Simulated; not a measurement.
# Ga6Rh2, HSE06: a self-consistent calculation at fixed positions

Program: an electronic-structure code (development build), plane waves with its own PAW datasets. The cell is a known structure type with other elements put in, at an estimated volume. It was generated, and needn't be a real material.

## Input

Lengths are in Å, energies in eV and positions fractional. Keys for the starting density, mixing and convergence are left out.

```yaml
crystal:
  lattice:
    - [5.077327, 0.0, 0.0]
    - [0.0, 5.077327, 0.0]
    - [0.0, 0.0, 5.077327]
  atoms:
    - { symbol: Ga, position: [0.25, 0.0, 0.5] }
    - { symbol: Ga, position: [0.5, 0.75, 0.0] }
    - { symbol: Ga, position: [0.75, 0.0, 0.5] }
    - { symbol: Ga, position: [0.5, 0.25, 0.0] }
    - { symbol: Ga, position: [0.0, 0.5, 0.75] }
    - { symbol: Ga, position: [0.0, 0.5, 0.25] }
    - { symbol: Rh, position: [0.0, 0.0, 0.0] }
    - { symbol: Rh, position: [0.5, 0.5, 0.5] }
kpoints:
  mp_grid: { grid: [2, 2, 2], shift: [0, 0, 0] }
magnetization:
  spin_polarized: false
scf:
  occupations: { method: fermi_dirac }
hamiltonian:
  pseudopotentials: { kind: paw }
  xc: hse06
basis:
  ecutwfc: 420
```

## Result

The hybrid ran on the mesh above. Its free energy and density were then corrected to a 4×4×4 mesh, by adding the change that a PBE run showed between the two meshes.

- Free energy: -35513.6391 eV per cell, -4439.2049 eV per atom (its zero depends on the PAW datasets)
- Valence electrons: 112
- k-points at the start of the run: 4
- Spin: not polarised

Electrons near each atom are the smooth valence density's integral over a sphere (radii in Å: Ga 1.40, Rh 1.40). The spheres may overlap, only waves up to 11 Å⁻¹ are summed, and the values aren't ionic charges.

| Atom | Electrons |
|---|---|
| Ga 1 | 12.07 |
| Ga 2 | 12.07 |
| Ga 3 | 12.07 |
| Ga 4 | 12.07 |
| Ga 5 | 12.07 |
| Ga 6 | 12.07 |
| Rh 7 | 16.09 |
| Rh 8 | 16.09 |

Long-wave Fourier components of the smooth valence density, as the integral over the cell of the density times exp(-iG·r), in electrons:

| h k l | d, Å | Re | Im |
|---|---|---|---|
| 0 1 1 | 3.590 | 4.73 | 0.00 |
| 0 1 -1 | 3.590 | 4.73 | 0.00 |
| 1 0 1 | 3.590 | 4.73 | 0.00 |
| 1 0 -1 | 3.590 | 4.73 | 0.00 |
| 1 1 0 | 3.590 | 4.73 | 0.00 |
| 1 -1 0 | 3.590 | 4.73 | 0.00 |
| 0 0 2 | 2.539 | 34.7 | 0.00 |
| 0 2 0 | 2.539 | 34.7 | 0.00 |
| 2 0 0 | 2.539 | 34.7 | 0.00 |
| 0 1 2 | 2.271 | 30.5 | 0.00 |
| 0 1 -2 | 2.271 | 30.5 | 0.00 |
| 0 2 1 | 2.271 | -30.5 | 0.00 |
| 0 2 -1 | 2.271 | -30.5 | 0.00 |
| 1 0 2 | 2.271 | -30.5 | 0.00 |

This state isn't known to be the ground state.
